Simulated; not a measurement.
# CrS2Li, RPBE with spin-orbit coupling: a self-consistent calculation at fixed positions

Program: an electronic-structure code (development build), plane waves with its own PAW datasets. The cell is strained, with displaced atoms. It was generated, and needn't be a real material.

## Input

Lengths are in Å, energies in eV and positions fractional. Keys for the starting density, mixing and convergence are left out.

```yaml
crystal:
  lattice:
    - [1.772173, 3.023561, 0.077324]
    - [-1.715823, 2.991027, 0.04256]
    - [0.060557, 0.120566, 6.1663]
  atoms:
    - { symbol: Cr, position: [0.037769, 0.930777, 0.011629], spin: 3, spin_axis: [0.00982, 0.01955, 0.99976] }
    - { symbol: S, position: [0.33198, 0.368488, 0.207146] }
    - { symbol: S, position: [0.687349, 0.708126, 0.826177] }
    - { symbol: Li, position: [0.082322, 0.87755, 0.466795] }
kpoints:
  mp_grid: { grid: [6, 6, 3], shift: [0.0, 0.5, 0.0] }
magnetization:
  noncollinear: true
  spin_orbit: true
scf:
  occupations: { method: cold, width: 0.014 }
hamiltonian:
  pseudopotentials: { kind: paw_fr }
  xc: rpbe
basis:
  ecutwfc: 420
```

## Result

- Free energy: -5401.5509 eV per cell, -1350.3877 eV per atom (its zero depends on the PAW datasets)
- Energy extrapolated to zero smearing: -5401.5509 eV per cell
- Valence electrons: 29
- k-points at the start of the run: 108
- Spin: spinor wavefunctions
- Total spin moment of the cell: about (-1.9, 0.5, 2.3) μB

Electrons near each atom are the smooth valence density's integral over a sphere (radii in Å: Cr 1.40, S 1.32, Li 1.40). The spheres may overlap, only waves up to 11 Å⁻¹ are summed, and the values aren't ionic charges. The spin moments are the program's own, under a smooth weight round each atom that overlaps its neighbours', so an atom can show some of a neighbour's spin and they needn't add up to the total.

| Atom | Electrons | Spin moment (x, y, z), μB |
|---|---|---|
| Cr 1 | 14.00 | -1.53, 0.37, 1.92 |
| S 2 | 5.67 | -0.09, 0.02, 0.11 |
| S 3 | 5.60 | -0.08, 0.02, 0.10 |
| Li 4 | 2.73 | -0.01, 0.00, 0.02 |

Long-wave Fourier components of the smooth valence density, as the integral over the cell of the density times exp(-iG·r), in electrons:

| h k l | d, Å | Re | Im |
|---|---|---|---|
| 0 0 1 | 6.162 | 13.6 | -1.82 |
| 0 0 2 | 3.081 | 7.06 | 0.26 |
| 1 0 0 | 3.040 | 8.43 | -3.03 |
| 1 1 0 | 3.005 | 8.02 | 3.28 |
| 0 1 0 | 2.993 | 7.25 | 5.87 |
| 1 0 1 | 2.767 | 2.23 | -1.44 |
| 1 1 1 | 2.744 | 9.50 | -0.71 |
| 0 1 1 | 2.695 | 3.16 | 3.20 |
| 0 1 -1 | 2.689 | 8.83 | 2.93 |
| 1 0 -1 | 2.688 | 10.3 | -0.11 |
| 1 1 -1 | 2.660 | 2.57 | 3.10 |
| 1 0 2 | 2.205 | 7.67 | -2.69 |
| 1 1 2 | 2.195 | 10.5 | 0.24 |
| 0 1 2 | 2.150 | 6.92 | 3.78 |

This state isn't known to be the ground state.
